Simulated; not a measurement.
# Ni2F2, r2SCAN: a self-consistent calculation at fixed positions

Program: an electronic-structure code (development build), plane waves with its own PAW datasets. The cell is a known structure type with other elements put in, at an estimated volume. It was generated, and needn't be a real material.

## Input

Lengths are in Å, energies in eV and positions fractional. Keys for the starting density, mixing and convergence are left out.

```yaml
crystal:
  lattice:
    - [0.0, 2.06059553, 2.06059553]
    - [4.12119106, 0.0, 4.12119106]
    - [2.06059553, 2.06059553, 0.0]
  atoms:
    - { symbol: Ni, position: [0.0, 0.0, 0.0] }
    - { symbol: Ni, position: [0.0, 0.5, 0.0] }
    - { symbol: F, position: [0.25, 0.125, 0.25] }
    - { symbol: F, position: [0.25, 0.625, 0.25] }
kpoints:
  mp_grid: { grid: [7, 4, 7], shift: [0.5, 0.5, 0.5] }
magnetization:
  spin_polarized: true
scf:
  occupations: { method: gaussian, width: 0.0189 }
hamiltonian:
  pseudopotentials: { kind: paw }
  xc: r2scan
basis:
  ecutwfc: 500
```

## Result

- Free energy: -13303.4631 eV per cell, -3325.8658 eV per atom (its zero depends on the PAW datasets)
- Energy extrapolated to zero smearing: -13303.4629 eV per cell
- Valence electrons: 50
- k-points at the start of the run: 98 (the crystal's symmetry wasn't imposed)
- Spin: collinear
- Total spin moment of the cell: about 2.3 μB

Electrons near each atom are the smooth valence density's integral over a sphere (radii in Å: Ni 1.38, F 0.96). The spheres may overlap, only waves up to 11 Å⁻¹ are summed, and the values aren't ionic charges. The spin moments are the program's own, from other spheres that don't overlap.

| Atom | Electrons | Spin moment, μB |
|---|---|---|
| Ni 1 | 19.31 | 1.08 |
| Ni 2 | 19.32 | 1.06 |
| F 3 | 7.03 | 0.10 |
| F 4 | 7.04 | 0.07 |

Long-wave Fourier components of the smooth valence density, as its integral over the cell times exp(-iG·r), in electrons:

| h k l | d, Å | Re | Im |
|---|---|---|---|
| 0 1 0 | 4.759 | -0.02 | 0.00 |
| 0 1 1 | 2.485 | 0.03 | -0.01 |
| 1 1 0 | 2.485 | 0.03 | -0.01 |
| 1 1 1 | 2.485 | 0.03 | 0.01 |
| 0 0 1 | 2.379 | 24.0 | -9.26 |
| 0 2 0 | 2.379 | 24.1 | -9.25 |
| 1 0 0 | 2.379 | 24.0 | -9.26 |
| 1 2 1 | 2.379 | 24.0 | 9.26 |
| 0 2 1 | 2.061 | 13.4 | 0.01 |
| 1 0 1 | 2.061 | 13.4 | -0.01 |
| 1 2 0 | 2.061 | 13.4 | 0.01 |
| 0 1 -1 | 1.891 | -0.04 | -0.02 |
| 1 3 1 | 1.891 | -0.04 | -0.02 |
| 1 -1 0 | 1.891 | -0.04 | 0.02 |

This state isn't known to be the ground state.
